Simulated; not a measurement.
# Ba2Mo2P4O16, a composed functional: a self-consistent calculation at fixed positions

Program: an electronic-structure code (development build), plane waves with its own PAW datasets. The cell is disordered. It was generated, and needn't be a real material.

## Input

Lengths are in Å, energies in eV and positions fractional. Keys for the starting density, mixing and convergence are left out.

```yaml
crystal:
  lattice:
    - [7.064311, -0.817327, 0.421854]
    - [-0.245504, 6.961455, 0.48369]
    - [0.734572, -1.709126, 6.935195]
  atoms:
    - { symbol: Ba, position: [0.027644, 0.04521, 0.74583] }
    - { symbol: Ba, position: [0.509522, 0.965139, 0.288709] }
    - { symbol: Mo, position: [0.689026, 0.62815, 0.890017] }
    - { symbol: Mo, position: [0.815445, 0.347004, 0.513102] }
    - { symbol: P, position: [0.33275, 0.358978, 0.481484] }
    - { symbol: P, position: [0.070241, 0.772758, 0.311146] }
    - { symbol: P, position: [0.365917, 0.217702, 0.018507] }
    - { symbol: P, position: [0.452007, 0.723109, 0.654651] }
    - { symbol: O, position: [0.172947, 0.61299, 0.554119] }
    - { symbol: O, position: [0.106897, 0.79225, 0.003236] }
    - { symbol: O, position: [0.69197, 0.61617, 0.246085] }
    - { symbol: O, position: [0.133445, 0.408563, 0.302611] }
    - { symbol: O, position: [0.931766, 0.542909, 0.114785] }
    - { symbol: O, position: [0.368266, 0.550758, 0.205245] }
    - { symbol: O, position: [0.507616, 0.317025, 0.748005] }
    - { symbol: O, position: [0.180818, 0.463031, 0.04273] }
    - { symbol: O, position: [0.943004, 0.277979, 0.156243] }
    - { symbol: O, position: [0.691749, 0.254497, 0.924915] }
    - { symbol: O, position: [0.30017, 0.471721, 0.785891] }
    - { symbol: O, position: [0.445193, 0.040327, 0.709688] }
    - { symbol: O, position: [0.957361, 0.002997, 0.154695] }
    - { symbol: O, position: [0.021927, 0.526198, 0.780038] }
    - { symbol: O, position: [0.106866, 0.139991, 0.342844] }
    - { symbol: O, position: [0.688264, 0.346221, 0.206043] }
kpoints:
  mp_grid: { grid: [3, 3, 3], shift: [0.5, 0.5, 0.0] }
magnetization:
  spin_polarized: false
scf:
  occupations: { method: fermi_dirac }
  lower_state_search: "off"
hamiltonian:
  pseudopotentials: { kind: paw }
  xc: { exchange: b88, correlation: pbe }
basis:
  ecutwfc: 420
```

## Result

- Free energy: -33961.8890 eV per cell, -1415.0787 eV per atom (its zero depends on the PAW datasets)
- Energy extrapolated to zero smearing: -33961.4998 eV per cell
- Valence electrons: 164
- k-points at the start of the run: 14
- Spin: not polarised

Electrons near each atom are the smooth valence density's integral over a sphere (radii in Å: Ba 1.40, Mo 1.40, P 1.39, O 0.95). The spheres may overlap, only waves up to 11 Å⁻¹ are summed, and the values aren't ionic charges.

| Atom | Electrons |
|---|---|
| Ba 1 | 7.33 |
| Ba 2 | 7.37 |
| Mo 3 | 12.01 |
| Mo 4 | 11.99 |
| P 5 | 4.11 |
| P 6 | 3.91 |
| P 7 | 3.86 |
| P 8 | 4.09 |
| O 9 | 5.38 |
| O 10 | 5.31 |
| O 11 | 5.32 |
| O 12 | 5.40 |
| O 13 | 5.31 |
| O 14 | 5.33 |
| O 15 | 5.39 |
| O 16 | 5.31 |
| O 17 | 5.30 |
| O 18 | 5.34 |
| O 19 | 5.38 |
| O 20 | 5.42 |
| O 21 | 5.31 |
| O 22 | 5.29 |
| O 23 | 5.38 |
| O 24 | 5.31 |

Long-wave Fourier components of the smooth valence density, as its integral over the cell times exp(-iG·r), in electrons:

| h k l | d, Å | Re | Im |
|---|---|---|---|
| 0 0 1 | 6.974 | 11.9 | -6.87 |
| 1 0 0 | 6.952 | 11.6 | 0.60 |
| 0 1 0 | 6.829 | -33.2 | -15.8 |
| 1 0 1 | 5.388 | 4.38 | -6.58 |
| 0 1 -1 | 5.296 | -2.93 | 8.75 |
| 1 -1 0 | 5.183 | -8.28 | -2.15 |
| 1 -1 1 | 4.734 | 21.5 | -6.68 |
| 1 1 0 | 4.611 | 3.87 | -5.12 |
| 1 0 -1 | 4.562 | 0.75 | 19.3 |
| 0 1 1 | 4.548 | -8.57 | 7.04 |
| 1 1 1 | 3.859 | -10.0 | 5.62 |
| 1 1 -1 | 3.833 | 8.48 | 6.57 |
| 1 -1 -1 | 3.755 | 0.42 | -6.08 |
| 0 0 2 | 3.487 | -19.6 | -3.05 |

This state isn't known to be the ground state.
